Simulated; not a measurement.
# S6N4O4I, PBE: a self-consistent calculation at fixed positions

Program: an electronic-structure code (development build), plane waves with its own PAW datasets. The cell is a crystal's, with a point defect. It was generated, and needn't be a real material.

## Input

Lengths are in Å, energies in eV and positions fractional. Keys for the starting density, mixing and convergence are left out.

```yaml
crystal:
  lattice:
    - [-0.03849, 4.788524, -0.033093]
    - [8.478617, -2.463818, -0.0055]
    - [0.891677, 0.040976, -6.835548]
  atoms:
    - { symbol: S, position: [0.886878, 0.307417, 0.838714] }
    - { symbol: S, position: [0.564951, 0.699115, 0.576275] }
    - { symbol: S, position: [0.089845, 0.672462, 0.123487] }
    - { symbol: S, position: [0.42406, 0.291642, 0.359965] }
    - { symbol: "N", position: [0.678431, 0.120696, 0.791472] }
    - { symbol: "N", position: [0.590489, 0.861307, 0.719564] }
    - { symbol: "N", position: [0.318414, 0.873912, 0.231902] }
    - { symbol: "N", position: [0.423468, 0.148934, 0.279588] }
    - { symbol: O, position: [0.186477, 0.336941, 0.903285] }
    - { symbol: O, position: [0.907085, 0.639683, 0.618104] }
    - { symbol: O, position: [0.793971, 0.653265, 0.135922] }
    - { symbol: O, position: [0.172273, 0.35276, 0.402488] }
    - { symbol: S, position: [0.90943, 0.014457, 0.732766] }
    - { symbol: S, position: [0.091238, 0.991261, 0.282679] }
    - { symbol: I, position: [0.170256, 0.490254, 0.604178] }
kpoints:
  mp_grid: { grid: [4, 2, 3], shift: [0.5, 0.0, 0.5] }
magnetization:
  spin_polarized: true
scf:
  occupations: { method: fermi_dirac }
hamiltonian:
  pseudopotentials: { kind: paw }
  xc: pbe
total_charge: 1
basis:
  ecutwfc: 420
```

## Result

- Free energy: -16713.3602 eV per cell, -1114.2240 eV per atom (its zero depends on the PAW datasets)
- Energy extrapolated to zero smearing: -16713.2869 eV per cell
- Valence electrons: 96
- k-points at the start of the run: 12
- Spin: collinear, with every site's spin moment under 0.01 μB

Electrons near each atom are the smooth valence density's integral over a sphere (radii in Å: S 1.32, N 1.02, O 0.95, I 1.40). The spheres may overlap, only waves up to 11 Å⁻¹ are summed, and the values aren't ionic charges.

| Atom | Electrons |
|---|---|
| S 1 | 6.99 |
| S 2 | 5.66 |
| S 3 | 6.66 |
| S 4 | 7.38 |
| N 5 | 4.88 |
| N 6 | 4.76 |
| N 7 | 4.60 |
| N 8 | 5.24 |
| O 9 | 5.88 |
| O 10 | 5.55 |
| O 11 | 5.94 |
| O 12 | 5.97 |
| S 13 | 5.72 |
| S 14 | 5.55 |
| I 15 | 15.56 |

Long-wave Fourier components of the smooth valence density, as its integral over the cell times exp(-iG·r), in electrons:

| h k l | d, Å | Re | Im |
|---|---|---|---|
| 0 1 0 | 8.384 | -13.1 | -1.81 |
| 0 0 1 | 6.833 | -15.1 | 7.85 |
| 0 1 1 | 5.677 | 12.7 | -8.46 |
| 0 1 -1 | 4.984 | 8.03 | 6.65 |
| 1 -1 0 | 4.626 | -1.96 | 11.6 |
| 1 0 0 | 4.582 | 11.3 | -12.3 |
| 0 2 0 | 4.192 | 0.56 | 0.06 |
| 1 0 1 | 3.896 | -10.3 | 15.8 |
| 1 -1 -1 | 3.872 | 23.7 | -2.02 |
| 0 2 1 | 3.804 | -10.9 | 6.78 |
| 1 -1 1 | 3.790 | -26.9 | -14.6 |
| 1 0 -1 | 3.721 | 11.1 | 3.15 |
| 1 -2 0 | 3.669 | -7.59 | -7.89 |
| 1 1 0 | 3.604 | -23.1 | 11.4 |

This state isn't known to be the ground state.
